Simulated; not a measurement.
# Ca2Ru2N2, PBE: a self-consistent calculation at fixed positions

Program: an electronic-structure code (development build), plane waves with its own PAW datasets. The cell is a known structure type with other elements put in, then strained and with its atoms displaced. It was generated, and needn't be a real material.

## Input

Lengths are in Å, energies in eV and positions fractional. Keys for the starting density, mixing and convergence are left out.

```yaml
crystal:
  lattice:
    - [3.74735, 0.038577, -0.127196]
    - [0.038577, 3.742505, -0.046172]
    - [-0.248985, -0.090381, 7.149688]
  atoms:
    - { symbol: Ca, position: [0.999412, 0.009037, 0.249178] }
    - { symbol: Ca, position: [0.99841, 0.007654, 0.748757] }
    - { symbol: Ru, position: [0.49597, 0.503836, 0.996707] }
    - { symbol: Ru, position: [0.502273, 0.513054, 0.502085] }
    - { symbol: "N", position: [0.994773, 0.490301, 0.999754] }
    - { symbol: "N", position: [0.499967, 0.001416, 0.500228] }
kpoints:
  mp_grid: { grid: [5, 5, 3], shift: [0.5, 0.0, 0.5] }
magnetization:
  spin_polarized: false
scf:
  occupations: { method: fermi_dirac }
  lower_state_search: "off"
hamiltonian:
  pseudopotentials: { kind: paw }
  xc: pbe
basis:
  ecutwfc: 420
```

## Result

- Free energy: -16161.5136 eV per cell, -2693.5856 eV per atom (its zero depends on the PAW datasets)
- Energy extrapolated to zero smearing: -16161.4414 eV per cell
- Valence electrons: 62
- k-points at the start of the run: 38
- Spin: not polarised

Electrons near each atom are the smooth valence density's integral over a sphere (radii in Å: Ca 1.40, Ru 1.40, N 1.02). The spheres may overlap, only waves up to 11 Å⁻¹ are summed, and the values aren't ionic charges.

| Atom | Electrons |
|---|---|
| Ca 1 | 8.52 |
| Ca 2 | 8.54 |
| Ru 3 | 15.54 |
| Ru 4 | 15.56 |
| N 5 | 5.01 |
| N 6 | 5.03 |

Long-wave Fourier components of the smooth valence density, as its integral over the cell times exp(-iG·r), in electrons:

| h k l | d, Å | Re | Im |
|---|---|---|---|
| 0 0 1 | 7.136 | -0.01 | 0.51 |
| 0 1 0 | 3.741 | -9.54 | 0.24 |
| 1 0 0 | 3.740 | -9.62 | 0.09 |
| 0 0 2 | 3.568 | 16.8 | 0.00 |
| 1 0 -1 | 3.410 | 7.31 | 0.05 |
| 0 1 -1 | 3.346 | -7.15 | -0.47 |
| 0 1 1 | 3.281 | -7.19 | -1.15 |
| 1 0 1 | 3.223 | 6.94 | -0.63 |
| 1 0 -2 | 2.674 | -27.3 | 0.18 |
| 1 1 0 | 2.671 | 21.1 | -1.54 |
| 1 -1 0 | 2.620 | 20.7 | 1.63 |
| 0 1 -2 | 2.613 | -26.5 | 1.47 |
| 1 1 -1 | 2.557 | 0.09 | 0.23 |
| 0 1 2 | 2.552 | -25.8 | 0.91 |

This state isn't known to be the ground state.
